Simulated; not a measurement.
# Te2FeGeS4, PBEsol +U: a self-consistent calculation at fixed positions

Program: an electronic-structure code (development build), plane waves with its own PAW datasets. The cell is a known structure type with other elements put in, then strained and with its atoms displaced. It was generated, and needn't be a real material.

## Input

Lengths are in Å, energies in eV and positions fractional. Keys for the starting density, mixing and convergence are left out.

```yaml
crystal:
  lattice:
    - [0.02242, 5.858168, 0.121397]
    - [5.836003, 0.02242, 0.054213]
    - [2.875711, 2.820493, -5.625242]
  atoms:
    - { symbol: Te, position: [0.762613, 0.248956, 0.488463] }
    - { symbol: Te, position: [0.232929, 0.747113, 0.512364] }
    - { symbol: Fe, position: [0.021025, 0.999532, 0.99197] }
    - { symbol: Ge, position: [0.500128, 0.501219, 0.999933] }
    - { symbol: S, position: [0.128457, 0.146109, 0.243316] }
    - { symbol: S, position: [0.868572, 0.374731, 0.757762] }
    - { symbol: S, position: [0.638349, 0.617414, 0.248269] }
    - { symbol: S, position: [0.370615, 0.858202, 0.753139] }
kpoints:
  mp_grid: { grid: [4, 4, 3], shift: [0.5, 0.0, 0.0] }
magnetization:
  spin_polarized: true
scf:
  occupations: { method: gaussian, width: 0.1684 }
hamiltonian:
  pseudopotentials: { kind: paw }
  xc: pbesol
  hubbard:
    projectors: all-electron-ortho-atomic
    sites: [{ species: Fe, l: d, u_eff: 1.72 }]
    double_counting: amf
basis:
  ecutwfc: 420
```

## Result

- Free energy: -26040.9284 eV per cell, -3255.1161 eV per atom (its zero depends on the PAW datasets)
- Energy extrapolated to zero smearing: -26040.8932 eV per cell
- Valence electrons: 86
- k-points at the start of the run: 24
- Spin: collinear
- Total spin moment of the cell: about 2.8 μB

Electrons near each atom are the smooth valence density's integral over a sphere (radii in Å: Te 1.40, Fe 1.40, Ge 1.40, S 1.32). The spheres may overlap, only waves up to 11 Å⁻¹ are summed, and the values aren't ionic charges. The spin moments are the program's own, from other spheres that don't overlap.

| Atom | Electrons | Spin moment, μB |
|---|---|---|
| Te 1 | 14.13 | -0.01 |
| Te 2 | 14.10 | -0.02 |
| Fe 3 | 15.13 | 2.65 |
| Ge 4 | 12.79 | 0.01 |
| S 5 | 5.40 | -0.01 |
| S 6 | 5.35 | -0.01 |
| S 7 | 5.33 | -0.01 |
| S 8 | 5.39 | 0.00 |

Eigenvalues of the Hubbard occupation matrices (spin up; spin down):

- Fe 3 3d: 0.95 0.96 0.97 0.97 0.97; 0.07 0.08 0.09 0.86 0.89

Long-wave Fourier components of the smooth valence density, as its integral over the cell times exp(-iG·r), in electrons:

| h k l | d, Å | Re | Im |
|---|---|---|---|
| 0 0 1 | 5.709 | 0.55 | 0.80 |
| 1 0 0 | 5.300 | 4.55 | -1.58 |
| 0 1 0 | 5.235 | 0.94 | -0.08 |
| 0 1 1 | 5.157 | -0.65 | 0.86 |
| 1 0 1 | 5.124 | 1.90 | -1.36 |
| 1 1 1 | 4.147 | 0.94 | -0.73 |
| 1 -1 0 | 4.118 | 0.94 | -1.68 |
| 1 1 0 | 3.425 | 42.8 | -13.7 |
| 1 -1 -1 | 3.366 | 42.3 | 10.2 |
| 1 -1 1 | 3.314 | 42.0 | -13.0 |
| 1 1 2 | 3.289 | 42.1 | 12.0 |
| 1 0 -1 | 3.253 | -1.63 | -2.08 |
| 0 1 -1 | 3.215 | 3.97 | -0.80 |
| 0 1 2 | 3.161 | 5.11 | 1.21 |

This state isn't known to be the ground state.
